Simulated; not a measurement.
# O4Na2Mn2C4Se2, PBE: a self-consistent calculation at fixed positions

Program: an electronic-structure code (development build), plane waves with its own PAW datasets. The cell is a stack of two films. It was generated, and needn't be a real material.

## Input

Lengths are in Å, energies in eV and positions fractional. Keys for the starting density, mixing and convergence are left out.

```yaml
crystal:
  lattice:
    - [3.036805, -0.003671, 0.003296]
    - [-0.006806, 5.628451, 0.003506]
    - [0.011619, 0.006665, 10.688313]
  atoms:
    - { symbol: O, position: [0.82327, 0.248023, 0.384403] }
    - { symbol: O, position: [0.266631, 0.885494, 0.138718] }
    - { symbol: Na, position: [0.801508, 0.201779, 0.129615] }
    - { symbol: Na, position: [0.251579, 0.897686, 0.365372] }
    - { symbol: O, position: [0.763366, 0.651074, 0.386166] }
    - { symbol: O, position: [0.280584, 0.480012, 0.117231] }
    - { symbol: Mn, position: [0.777819, 0.704135, 0.131379] }
    - { symbol: Mn, position: [0.279962, 0.43837, 0.37568] }
    - { symbol: C, position: [0.124184, 0.858561, 0.823346] }
    - { symbol: C, position: [0.628264, 0.355985, 0.788376] }
    - { symbol: C, position: [0.108917, 0.369627, 0.56274] }
    - { symbol: C, position: [0.57739, 0.864903, 0.623828] }
    - { symbol: Se, position: [0.093354, 0.115023, 0.696604] }
    - { symbol: Se, position: [0.615122, 0.57535, 0.888153] }
kpoints:
  mp_grid: { grid: [6, 3, 2], shift: [0.5, 0.5, 0.5] }
magnetization:
  spin_polarized: false
scf:
  occupations: { method: fermi_dirac }
  lower_state_search: "off"
hamiltonian:
  pseudopotentials: { kind: paw }
  xc: pbe
basis:
  ecutwfc: 420
```

## Result

- Free energy: -24961.8663 eV per cell, -1782.9905 eV per atom (its zero depends on the PAW datasets)
- Energy extrapolated to zero smearing: -24961.6511 eV per cell
- Valence electrons: 120
- k-points at the start of the run: 18
- Spin: not polarised

Electrons near each atom are the smooth valence density's integral over a sphere (radii in Å: O 0.95, Na 1.40, Mn 1.40, C 1.06, Se 1.40). The spheres may overlap, only waves up to 11 Å⁻¹ are summed, and the values aren't ionic charges.

| Atom | Electrons |
|---|---|
| O 1 | 5.67 |
| O 2 | 5.71 |
| Na 3 | 8.57 |
| Na 4 | 8.74 |
| O 5 | 5.65 |
| O 6 | 5.64 |
| Mn 7 | 15.39 |
| Mn 8 | 15.59 |
| C 9 | 3.38 |
| C 10 | 3.95 |
| C 11 | 3.27 |
| C 12 | 3.20 |
| Se 13 | 15.43 |
| Se 14 | 15.59 |

Long-wave Fourier components of the smooth valence density, as its integral over the cell times exp(-iG·r), in electrons:

| h k l | d, Å | Re | Im |
|---|---|---|---|
| 0 0 1 | 10.688 | 2.06 | -14.0 |
| 0 1 0 | 5.628 | -13.8 | 4.01 |
| 0 0 2 | 5.344 | -12.4 | 3.58 |
| 0 1 1 | 4.983 | 1.98 | 24.0 |
| 0 1 -1 | 4.978 | -16.4 | 5.13 |
| 0 1 2 | 3.878 | -14.8 | -17.0 |
| 0 1 -2 | 3.873 | -9.34 | 26.7 |
| 0 0 3 | 3.563 | -2.04 | -32.5 |
| 1 0 0 | 3.037 | 3.53 | 0.22 |
| 0 1 3 | 3.012 | 2.86 | -16.0 |
| 0 1 -3 | 3.009 | 16.7 | -8.54 |
| 1 0 1 | 2.923 | -7.66 | 18.0 |
| 1 0 -1 | 2.920 | -7.13 | 17.5 |
| 0 2 0 | 2.814 | 0.34 | -5.22 |

This state isn't known to be the ground state.
